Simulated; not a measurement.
# IrCs2ClF5, HSE06: a self-consistent calculation at fixed positions

Program: an electronic-structure code (development build), plane waves with its own PAW datasets. The cell is a crystal's, with a point defect. It was generated, and needn't be a real material.

## Input

Lengths are in Å, energies in eV and positions fractional. Keys for the starting density, mixing and convergence are left out.

```yaml
crystal:
  lattice:
    - [6.244059, -0.024846, -0.011435]
    - [-3.143547, 5.398686, 0.011301]
    - [-0.009175, 0.005174, 5.009577]
  atoms:
    - { symbol: Ir, position: [0.003153, 0.99793, 0.503124] }
    - { symbol: Cs, position: [0.65515, 0.336072, 0.206706] }
    - { symbol: Cs, position: [0.318437, 0.669837, 0.802739] }
    - { symbol: Cl, position: [0.160158, 0.30314, 0.282131] }
    - { symbol: F, position: [0.704728, 0.861644, 0.285615] }
    - { symbol: F, position: [0.15943, 0.848491, 0.277604] }
    - { symbol: F, position: [0.300568, 0.133388, 0.692176] }
    - { symbol: F, position: [0.847048, 0.717094, 0.701927] }
    - { symbol: F, position: [0.857762, 0.156924, 0.716809] }
kpoints:
  mp_grid: { grid: [2, 2, 3], shift: [0, 0, 0] }
magnetization:
  spin_polarized: false
scf:
  occupations: { method: fermi_dirac, width: 0.0618 }
hamiltonian:
  pseudopotentials: { kind: paw }
  xc: hse06
basis:
  ecutwfc: 420
```

## Result

The hybrid ran on the mesh above. Its free energy and density were then corrected to a 4×4×4 mesh, by adding the change that a PBE run showed between the two meshes.

- Free energy: -28411.4951 eV per cell, -3156.8328 eV per atom (its zero depends on the PAW datasets)
- Valence electrons: 77
- k-points at the start of the run: 8
- Spin: not polarised

Electrons near each atom are the smooth valence density's integral over a sphere (radii in Å: Ir 1.40, Cs 1.40, Cl 1.28, F 0.96). The spheres may overlap, only waves up to 11 Å⁻¹ are summed, and the values aren't ionic charges.

| Atom | Electrons |
|---|---|
| Ir 1 | 17.20 |
| Cs 2 | 6.72 |
| Cs 3 | 6.72 |
| Cl 4 | 6.74 |
| F 5 | 6.76 |
| F 6 | 6.74 |
| F 7 | 6.81 |
| F 8 | 6.84 |
| F 9 | 6.75 |

Long-wave Fourier components of the smooth valence density, as its integral over the cell times exp(-iG·r), in electrons:

| h k l | d, Å | Re | Im |
|---|---|---|---|
| 1 -1 0 | 5.421 | 18.1 | -1.45 |
| 0 1 0 | 5.386 | 20.7 | 1.35 |
| 1 0 0 | 5.383 | 18.5 | -0.54 |
| 0 0 1 | 5.010 | -19.2 | 0.61 |
| 1 -1 -1 | 3.687 | -14.7 | 0.81 |
| 0 1 1 | 3.672 | -13.8 | 0.35 |
| 1 -1 1 | 3.671 | -16.1 | 2.24 |
| 1 0 -1 | 3.671 | -14.3 | -2.25 |
| 0 1 -1 | 3.664 | -17.2 | -0.39 |
| 1 0 1 | 3.663 | -14.4 | 2.04 |
| 1 -2 0 | 3.123 | 8.36 | -1.59 |
| 2 -1 0 | 3.122 | 4.05 | 2.57 |
| 1 1 0 | 3.102 | 8.58 | 0.82 |
| 2 -2 0 | 2.710 | -7.04 | -2.36 |

This state isn't known to be the ground state.
